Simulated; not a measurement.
# V2Rh4Sn2, a composed functional +U: a self-consistent calculation at fixed positions

Program: an electronic-structure code (development build), plane waves with its own PAW datasets. The cell is strained, with displaced atoms. It was generated, and needn't be a real material.

## Input

Lengths are in Å, energies in eV and positions fractional. Keys for the starting density, mixing and convergence are left out.

```yaml
crystal:
  lattice:
    - [-3.104993, 0.097682, 2.924101]
    - [3.170522, 0.075008, 2.98963]
    - [-0.022675, 6.248027, 0.17269]
  atoms:
    - { symbol: V, position: [0.002183, 0.997078, 0.50198] }
    - { symbol: V, position: [0.500642, 0.491508, 0.00295] }
    - { symbol: Rh, position: [0.99869, 0.505145, 0.2469] }
    - { symbol: Rh, position: [0.484615, 0.015141, 0.753462] }
    - { symbol: Rh, position: [0.008782, 0.513782, 0.759564] }
    - { symbol: Rh, position: [0.489246, 0.009437, 0.252867] }
    - { symbol: Sn, position: [0.995576, 0.999091, 0.997235] }
    - { symbol: Sn, position: [0.51625, 0.495985, 0.501506] }
kpoints:
  mp_grid: { grid: [4, 4, 3], shift: [0.0, 0.5, 0.0] }
magnetization:
  spin_polarized: false
scf:
  occupations: { method: gaussian, width: 0.0177 }
  lower_state_search: "off"
hamiltonian:
  pseudopotentials: { kind: paw }
  xc:
    exchange: { pbe: { weight: 1.0, kappa: 0.466, mu: 0.2355 } }
    correlation: pbe
  hubbard:
    projectors: atomic
    sites:
      - { species: Rh, l: d, u: 4.09, j: 0.41 }
      - { species: V, l: d, u: 6.76, j: 0.94 }
basis:
  ecutwfc: 420
```

## Result

- Free energy: -43469.4476 eV per cell, -5433.6809 eV per atom (its zero depends on the PAW datasets)
- Energy extrapolated to zero smearing: -43469.4472 eV per cell
- Valence electrons: 122
- k-points at the start of the run: 24
- Spin: not polarised

Electrons near each atom are the smooth valence density's integral over a sphere (radii in Å: V 1.40, Rh 1.40, Sn 1.40). The spheres may overlap, only waves up to 11 Å⁻¹ are summed, and the values aren't ionic charges.

| Atom | Electrons |
|---|---|
| V 1 | 12.25 |
| V 2 | 12.31 |
| Rh 3 | 16.67 |
| Rh 4 | 16.69 |
| Rh 5 | 16.68 |
| Rh 6 | 16.67 |
| Sn 7 | 12.70 |
| Sn 8 | 12.65 |

Eigenvalues of the Hubbard occupation matrices (for one spin):

- V 1 3d: 0.12 0.13 0.22 0.84 0.86
- V 2 3d: 0.12 0.14 0.29 0.81 0.85
- Rh 3 4d: 0.90 0.92 0.93 0.93 0.94
- Rh 4 4d: 0.90 0.92 0.93 0.93 0.94
- Rh 5 4d: 0.90 0.92 0.93 0.93 0.94
- Rh 6 4d: 0.90 0.92 0.92 0.93 0.94

Long-wave Fourier components of the smooth valence density, as its integral over the cell times exp(-iG·r), in electrons:

| h k l | d, Å | Re | Im |
|---|---|---|---|
| 0 0 1 | 6.240 | 1.27 | 0.23 |
| 0 1 0 | 4.348 | 0.00 | -1.05 |
| 1 0 0 | 4.254 | 0.13 | -1.60 |
| 0 1 1 | 3.630 | -1.14 | 0.06 |
| 1 0 1 | 3.594 | 2.03 | -0.22 |
| 0 1 -1 | 3.508 | -0.72 | -0.71 |
| 1 0 -1 | 3.441 | -0.34 | -0.90 |
| 1 -1 0 | 3.137 | -10.6 | -6.08 |
| 0 0 2 | 3.120 | -10.6 | 1.41 |
| 1 1 0 | 2.953 | -10.1 | 1.77 |
| 1 -1 1 | 2.812 | -0.25 | 1.18 |
| 1 -1 -1 | 2.794 | -1.37 | 0.62 |
| 1 1 1 | 2.730 | -2.05 | 1.53 |
| 1 1 -1 | 2.612 | 0.41 | 0.96 |

A later search on this cell and these settings reached a state 4.0 meV per atom lower, so the state above isn't the ground state.
